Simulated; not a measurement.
# C2H4Cl2F2, r2SCAN: a self-consistent calculation at fixed positions

Program: an electronic-structure code (development build), plane waves with its own PAW datasets. The cell is a slab in vacuum. It was generated, and needn't be a real material.

## Input

Lengths are in Å, energies in eV and positions fractional. Keys for the starting density, mixing and convergence are left out.

```yaml
crystal:
  lattice:
    - [4.891401, 0.0, 0.0]
    - [-0.046237, -4.084165, 0.0]
    - [0.0, 0.0, 23.47873303]
  atoms:
    - { symbol: C, position: [0.075517, 0.824439, 0.55278976] }
    - { symbol: C, position: [0.525673, 0.363546, 0.44972051] }
    - { symbol: H, position: [0.026646, 0.582925, 0.53912555] }
    - { symbol: H, position: [0.569715, 0.09892, 0.46029741] }
    - { symbol: H, position: [0.247759, 0.861007, 0.57232477] }
    - { symbol: H, position: [0.327291, 0.386879, 0.43123986] }
    - { symbol: Cl, position: [0.81915, 0.961753, 0.596879] }
    - { symbol: Cl, position: [0.776425, 0.501815, 0.403121] }
    - { symbol: F, position: [0.037355, 0.036784, 0.50550418] }
    - { symbol: F, position: [0.525276, 0.498879, 0.49548438] }
kpoints:
  mp_grid: { grid: [4, 5, 1], shift: [0.5, 0.5, 0.0] }
magnetization:
  spin_polarized: false
scf:
  occupations: { method: fermi_dirac }
hamiltonian:
  pseudopotentials: { kind: paw }
  xc: r2scan
basis:
  ecutwfc: 500
efield:
  axis: 3
  dipole_correction: true
  amplitude: 0.191
```

## Result

- Free energy: -4353.1083 eV per cell, -435.3108 eV per atom (its zero depends on the PAW datasets)
- Energy extrapolated to zero smearing: -4353.1083 eV per cell
- Valence electrons: 40
- k-points at the start of the run: 10
- Spin: not polarised

Electrons near each atom are the smooth valence density's integral over a sphere (radii in Å: C 1.06, H 0.66, Cl 1.28, F 0.96). The spheres may overlap, only waves up to 11 Å⁻¹ are summed, and the values aren't ionic charges.

| Atom | Electrons |
|---|---|
| C 1 | 4.81 |
| C 2 | 5.57 |
| H 3 | 0.92 |
| H 4 | 0.85 |
| H 5 | 1.06 |
| H 6 | 0.93 |
| Cl 7 | 6.43 |
| Cl 8 | 6.42 |
| F 9 | 6.81 |
| F 10 | 7.07 |

Long-wave Fourier components of the smooth valence density, as its integral over the cell times exp(-iG·r), in electrons:

| h k l | d, Å | Re | Im |
|---|---|---|---|
| 0 0 1 | 23.479 | -36.5 | 0.08 |
| 0 0 2 | 11.739 | 27.4 | -0.14 |
| 0 0 3 | 7.826 | -16.1 | 0.16 |
| 0 0 4 | 5.870 | 6.54 | -0.15 |
| 1 0 0 | 4.891 | 2.50 | 7.56 |
| 1 0 1 | 4.788 | -0.82 | -2.20 |
| 1 0 -1 | 4.788 | -3.04 | -9.43 |
| 0 0 5 | 4.696 | -1.22 | 0.11 |
| 1 0 2 | 4.515 | -1.48 | -5.04 |
| 1 0 -2 | 4.515 | 2.48 | 7.90 |
| 1 0 3 | 4.148 | 3.58 | 11.6 |
| 1 0 -3 | 4.148 | -1.33 | -4.59 |
| 0 1 0 | 4.084 | -0.95 | 0.13 |
| 0 1 1 | 4.024 | -1.87 | 6.91 |

This state isn't known to be the ground state.
